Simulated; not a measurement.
# In3IrSe4, r2SCAN: a self-consistent calculation at fixed positions

Program: an electronic-structure code (development build), plane waves with its own PAW datasets. The cell is a crystal's, with a point defect. It was generated, and needn't be a real material.

## Input

Lengths are in Å, energies in eV and positions fractional. Keys for the starting density, mixing and convergence are left out.

```yaml
crystal:
  lattice:
    - [-2.912301, -0.012962, 2.893451]
    - [2.858648, -5.830369, 2.865721]
    - [2.856038, 5.801836, 2.811265]
  atoms:
    - { symbol: In, position: [0.995249, 0.096268, 0.00328] }
    - { symbol: In, position: [0.087581, 0.54858, 0.494296] }
    - { symbol: In, position: [0.579641, 0.975042, 0.544276] }
    - { symbol: Ir, position: [0.464836, 0.484423, 0.060329] }
    - { symbol: Se, position: [0.978469, 0.27829, 0.790078] }
    - { symbol: Se, position: [0.065918, 0.800189, 0.307679] }
    - { symbol: Se, position: [0.489641, 0.276943, 0.190373] }
    - { symbol: Se, position: [0.563865, 0.719728, 0.709329] }
kpoints:
  mp_grid: { grid: [5, 3, 3], shift: [0.5, 0.0, 0.0] }
magnetization:
  spin_polarized: false
scf:
  occupations: { method: fermi_dirac }
  lower_state_search: "off"
hamiltonian:
  pseudopotentials: { kind: paw }
  xc: r2scan
total_charge: 2
basis:
  ecutwfc: 500
```

## Result

- Free energy: -50714.2738 eV per cell, -6339.2842 eV per atom (its zero depends on the PAW datasets)
- Energy extrapolated to zero smearing: -50714.2202 eV per cell
- Valence electrons: 118
- k-points at the start of the run: 23
- Spin: not polarised

Electrons near each atom are the smooth valence density's integral over a sphere (radii in Å: In 1.40, Ir 1.40, Se 1.40). The spheres may overlap, only waves up to 11 Å⁻¹ are summed, and the values aren't ionic charges.

| Atom | Electrons |
|---|---|
| In 1 | 11.53 |
| In 2 | 11.34 |
| In 3 | 11.39 |
| Ir 4 | 16.06 |
| Se 5 | 14.99 |
| Se 6 | 14.96 |
| Se 7 | 15.90 |
| Se 8 | 15.08 |

Long-wave Fourier components of the smooth valence density, as its integral over the cell times exp(-iG·r), in electrons:

| h k l | d, Å | Re | Im |
|---|---|---|---|
| 0 1 0 | 6.644 | -8.59 | -3.20 |
| 0 0 1 | 6.600 | 3.24 | -2.07 |
| 0 1 -1 | 5.816 | -5.54 | -30.9 |
| 1 0 0 | 4.105 | -3.39 | -2.11 |
| 0 1 1 | 4.027 | -7.18 | -24.7 |
| 0 2 -1 | 3.503 | -12.3 | 2.08 |
| 1 0 -1 | 3.500 | 9.19 | -4.14 |
| 1 -1 0 | 3.495 | 7.78 | 11.3 |
| 1 1 0 | 3.490 | 10.4 | 5.39 |
| 0 1 -2 | 3.484 | 4.92 | -8.20 |
| 1 0 1 | 3.472 | -17.7 | 2.33 |
| 1 1 -1 | 3.364 | -14.3 | 8.20 |
| 1 -1 1 | 3.344 | -12.4 | -4.78 |
| 0 2 0 | 3.322 | -14.0 | 2.76 |

This state isn't known to be the ground state.
